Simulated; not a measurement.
# VN, PBE with spin-orbit coupling: a self-consistent calculation at fixed positions

Program: an electronic-structure code (development build), plane waves with its own PAW datasets. The cell matches entry 1011318 of the Crystallography Open Database, at 0.987 times its volume per atom.

## Input

Lengths are in Å, energies in eV and positions fractional. Keys for the starting density, mixing and convergence are left out.

```yaml
crystal:
  lattice:
    - [0.0, 2.130532, 2.130532]
    - [2.130532, 0.0, 2.130532]
    - [2.130532, 2.130532, 0.0]
  atoms:
    - { symbol: V, position: [0.0, 0.0, 0.0], spin: 2, spin_axis: [0.70711, 0.70711, 0.0] }
    - { symbol: "N", position: [0.5, 0.5, 0.5] }
kpoints:
  mp_grid: { grid: [7, 7, 7], shift: [0.0, 0.0, 0.0] }
magnetization:
  noncollinear: true
  spin_orbit: true
scf:
  occupations: { method: fermi_dirac, width: 0.0188 }
hamiltonian:
  pseudopotentials: { kind: paw_fr }
  xc: pbe
basis:
  ecutwfc: 420
```

## Result

- Free energy: -3298.2830 eV per cell, -1649.1415 eV per atom (its zero depends on the PAW datasets)
- Energy extrapolated to zero smearing: -3298.2822 eV per cell
- Valence electrons: 18
- k-points at the start of the run: 64
- Spin: spinor wavefunctions, with every site's spin moment under 0.01 μB

Electrons near each atom are the smooth valence density's integral over a sphere (radii in Å: V 1.40, N 1.02). The spheres may overlap, only waves up to 11 Å⁻¹ are summed, and the values aren't ionic charges.

| Atom | Electrons |
|---|---|
| V 1 | 12.62 |
| N 2 | 4.94 |

Long-wave Fourier components of the smooth valence density, as its integral over the cell times exp(-iG·r), in electrons:

| h k l | d, Å | Re | Im |
|---|---|---|---|
| 0 0 1 | 2.460 | 4.26 | 0.00 |
| 0 1 0 | 2.460 | 4.26 | 0.00 |
| 1 0 0 | 2.460 | 4.26 | 0.00 |
| 1 1 1 | 2.460 | 4.26 | 0.00 |
| 0 1 1 | 2.131 | 8.39 | 0.00 |
| 1 0 1 | 2.131 | 8.39 | 0.00 |
| 1 1 0 | 2.131 | 8.39 | 0.00 |
| 0 1 -1 | 1.506 | 4.80 | 0.00 |
| 1 0 -1 | 1.506 | 4.80 | 0.00 |
| 1 1 2 | 1.506 | 4.80 | 0.00 |
| 1 2 1 | 1.506 | 4.80 | 0.00 |
| 1 -1 0 | 1.506 | 4.80 | 0.00 |
| 2 1 1 | 1.506 | 4.80 | 0.00 |
| 0 1 2 | 1.285 | 2.10 | 0.00 |

This state isn't known to be the ground state.
